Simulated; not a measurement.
# PdF5Fe, PBE: a self-consistent calculation at fixed positions

Program: an electronic-structure code (development build), plane waves with its own PAW datasets. The cell is a known structure type with other elements put in, at an estimated volume. It was generated, and needn't be a real material.

## Input

Lengths are in Å, energies in eV and positions fractional. Keys for the starting density, mixing and convergence are left out.

```yaml
crystal:
  lattice:
    - [5.383587, 0.0, 0.0]
    - [0.031265, 4.841824, 0.0]
    - [-0.549639, -1.0865, 3.393079]
  atoms:
    - { symbol: Pd, position: [0.0, 0.0, 0.0], spin: 1, spin_axis: [-0.15247, -0.30139, 0.94123] }
    - { symbol: F, position: [0.1389, 0.2717, 0.8031] }
    - { symbol: F, position: [0.8611, 0.7283, 0.1969] }
    - { symbol: F, position: [0.5, 0.5, 0.5] }
    - { symbol: F, position: [0.686, 0.1416, 0.8871] }
    - { symbol: F, position: [0.314, 0.8584, 0.1129] }
    - { symbol: Fe, position: [0.5, 0.5, 0.0], spin: -4, spin_axis: [-0.15247, -0.30139, 0.94123] }
kpoints:
  mp_grid: { grid: [4, 4, 5], shift: [0.5, 0.0, 0.0] }
magnetization:
  noncollinear: true
  spin_orbit: false
scf:
  occupations: { method: fermi_dirac }
hamiltonian:
  pseudopotentials: { kind: paw }
  xc: pbe
basis:
  ecutwfc: 420
```

## Result

- Free energy: -15492.2289 eV per cell, -2213.1756 eV per atom (its zero depends on the PAW datasets)
- Energy extrapolated to zero smearing: -15492.1859 eV per cell
- Valence electrons: 69
- k-points at the start of the run: 40
- Spin: spinor wavefunctions
- Total spin moment of the cell: about (0.7, 1.4, -4.5) μB

Electrons near each atom are the smooth valence density's integral over a sphere (radii in Å: Pd 1.40, F 0.96, Fe 1.40). The spheres may overlap, only waves up to 11 Å⁻¹ are summed, and the values aren't ionic charges. The spin moments are the program's own, under a smooth weight round each atom that overlaps its neighbours', so an atom can show some of a neighbour's spin and they needn't add up to the total.

| Atom | Electrons | Spin moment (x, y, z), μB |
|---|---|---|
| Pd 1 | 18.11 | 0.03, 0.05, -0.16 |
| F 2 | 6.73 | 0.03, 0.05, -0.16 |
| F 3 | 6.73 | 0.03, 0.05, -0.16 |
| F 4 | 6.82 | 0.12, 0.23, -0.72 |
| F 5 | 6.77 | 0.04, 0.08, -0.26 |
| F 6 | 6.77 | 0.04, 0.08, -0.26 |
| Fe 7 | 16.11 | 0.58, 1.15, -3.60 |

Long-wave Fourier components of the smooth valence density, as its integral over the cell times exp(-iG·r), in electrons:

| h k l | d, Å | Re | Im |
|---|---|---|---|
| 1 0 0 | 5.316 | -1.71 | 0.00 |
| 0 1 0 | 4.611 | 1.21 | 0.00 |
| 1 -1 0 | 3.558 | 27.4 | 0.00 |
| 1 1 0 | 3.413 | 25.8 | 0.00 |
| 0 0 1 | 3.393 | 31.0 | 0.00 |
| 0 1 -1 | 3.246 | -5.18 | 0.00 |
| 1 0 -1 | 3.090 | 3.58 | 0.00 |
| 1 1 -1 | 2.933 | 18.6 | 0.00 |
| 1 0 1 | 2.675 | 5.41 | 0.00 |
| 2 0 0 | 2.658 | 17.2 | 0.00 |
| 1 -1 1 | 2.632 | 1.67 | 0.00 |
| 0 1 1 | 2.405 | 21.8 | 0.00 |
| 2 -1 0 | 2.346 | 5.44 | 0.00 |
| 1 -1 -1 | 2.311 | 17.0 | 0.00 |

This state isn't known to be the ground state.
